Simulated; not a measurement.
# Bi2PrBrB4, r2SCAN: a self-consistent calculation at fixed positions

Program: an electronic-structure code (development build), plane waves with its own PAW datasets. The cell is a known structure type with other elements put in, at an estimated volume. It was generated, and needn't be a real material.

## Input

Lengths are in Å, energies in eV and positions fractional. Keys for the starting density, mixing and convergence are left out.

```yaml
crystal:
  lattice:
    - [3.846183, 0.0, 0.0]
    - [0.0, 3.846183, 0.0]
    - [0.0, 0.0, 9.016917]
  atoms:
    - { symbol: Bi, position: [0.5, 0.5, 0.7234] }
    - { symbol: Bi, position: [0.5, 0.5, 0.2766] }
    - { symbol: Pr, position: [0.0, 0.0, 0.0] }
    - { symbol: Br, position: [0.0, 0.0, 0.5] }
    - { symbol: B, position: [0.5, 0.0, 0.84] }
    - { symbol: B, position: [0.0, 0.5, 0.84] }
    - { symbol: B, position: [0.5, 0.0, 0.16] }
    - { symbol: B, position: [0.0, 0.5, 0.16] }
kpoints:
  mp_grid: { grid: [5, 5, 2], shift: [0.5, 0.5, 0.5] }
magnetization:
  spin_polarized: false
scf:
  occupations: { method: gaussian, width: 0.1251 }
  lower_state_search: standard
hamiltonian:
  pseudopotentials: { kind: paw }
  xc: r2scan
basis:
  ecutwfc: 500
```

## Result

- Free energy: -35177.4153 eV per cell, -4397.1769 eV per atom (its zero depends on the PAW datasets)
- Energy extrapolated to zero smearing: -35177.3889 eV per cell
- Valence electrons: 62
- k-points at the start of the run: 6
- Spin: not polarised

Electrons near each atom are the smooth valence density's integral over a sphere (radii in Å: Bi 1.40, Pr 1.40, Br 1.40, B 1.15). The spheres may overlap, only waves up to 11 Å⁻¹ are summed, and the values aren't ionic charges.

| Atom | Electrons |
|---|---|
| Bi 1 | 13.24 |
| Bi 2 | 13.24 |
| Pr 3 | 11.03 |
| Br 4 | 6.14 |
| B 5 | 2.89 |
| B 6 | 2.89 |
| B 7 | 2.89 |
| B 8 | 2.89 |

Long-wave Fourier components of the smooth valence density, as its integral over the cell times exp(-iG·r), in electrons:

| h k l | d, Å | Re | Im |
|---|---|---|---|
| 0 0 1 | 9.017 | 6.61 | 0.00 |
| 0 0 2 | 4.508 | -10.5 | 0.00 |
| 0 1 0 | 3.846 | -7.83 | 0.00 |
| 1 0 0 | 3.846 | -7.83 | 0.00 |
| 0 1 1 | 3.538 | 6.25 | 0.00 |
| 0 1 -1 | 3.538 | 6.25 | 0.00 |
| 1 0 1 | 3.538 | 6.25 | 0.00 |
| 1 0 -1 | 3.538 | 6.25 | 0.00 |
| 0 0 3 | 3.006 | 4.84 | 0.00 |
| 0 1 2 | 2.926 | 22.6 | 0.00 |
| 0 1 -2 | 2.926 | 22.6 | 0.00 |
| 1 0 2 | 2.926 | 22.6 | 0.00 |
| 1 0 -2 | 2.926 | 22.6 | 0.00 |
| 1 1 0 | 2.720 | 16.5 | 0.00 |

This state isn't known to be the ground state.
